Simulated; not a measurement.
# Cs, a composed functional: a self-consistent calculation at fixed positions

Program: an electronic-structure code (development build), plane waves with its own PAW datasets. The system is an isolated atom, molecule or cluster in a periodic box.

## Input

Lengths are in Å, energies in eV and positions fractional. Keys for the starting density, mixing and convergence are left out.

```yaml
crystal:
  lattice:
    - [9.733626, 0.0, 0.0]
    - [0.0, 9.733626, 0.0]
    - [0.0, 0.0, 9.733626]
  atoms:
    - { symbol: Cs, position: [0.5, 0.5, 0.5], spin: 1.0 }
kpoints:
  mp_grid: { grid: [1, 1, 1], shift: [0, 0, 0] }
magnetization:
  spin_polarized: true
scf:
  occupations: { method: fermi_dirac }
hamiltonian:
  pseudopotentials: { kind: paw }
  xc:
    exchange: pbe
    correlation: pbe
    exx: { coeff: 0.493, omega: 0.166 }
basis:
  ecutwfc: 420
```

## Result

- Free energy: -5680.0923 eV per cell, -5680.0923 eV per atom (its zero depends on the PAW datasets)
- Energy extrapolated to zero smearing: -5680.0903 eV per cell
- Valence electrons: 9
- k-points at the start of the run: 1
- Spin: collinear
- Total spin moment of the cell: about 1.0 μB

Electrons near each atom are the smooth valence density's integral over a sphere (radii in Å: Cs 1.40). The spheres may overlap, only waves up to 11 Å⁻¹ are summed, and the values aren't ionic charges. The spin moments are the program's own, from other spheres that don't overlap.

| Atom | Electrons | Spin moment, μB |
|---|---|---|
| Cs 1 | 6.66 | 0.80 |

Long-wave Fourier components of the smooth valence density, as its integral over the cell times exp(-iG·r), in electrons:

| h k l | d, Å | Re | Im |
|---|---|---|---|
| 0 0 1 | 9.734 | -7.71 | 0.00 |
| 0 1 0 | 9.734 | -7.71 | 0.00 |
| 1 0 0 | 9.734 | -7.71 | 0.00 |
| 0 1 1 | 6.883 | 6.83 | 0.00 |
| 0 1 -1 | 6.883 | 6.83 | 0.00 |
| 1 0 1 | 6.883 | 6.83 | 0.00 |
| 1 0 -1 | 6.883 | 6.83 | 0.00 |
| 1 1 0 | 6.883 | 6.83 | 0.00 |
| 1 -1 0 | 6.883 | 6.83 | 0.00 |
| 1 1 1 | 5.620 | -6.14 | 0.00 |
| 1 1 -1 | 5.620 | -6.14 | 0.00 |
| 1 -1 1 | 5.620 | -6.14 | 0.00 |
| 1 -1 -1 | 5.620 | -6.14 | 0.00 |
| 0 0 2 | 4.867 | 5.60 | 0.00 |

This state isn't known to be the ground state.
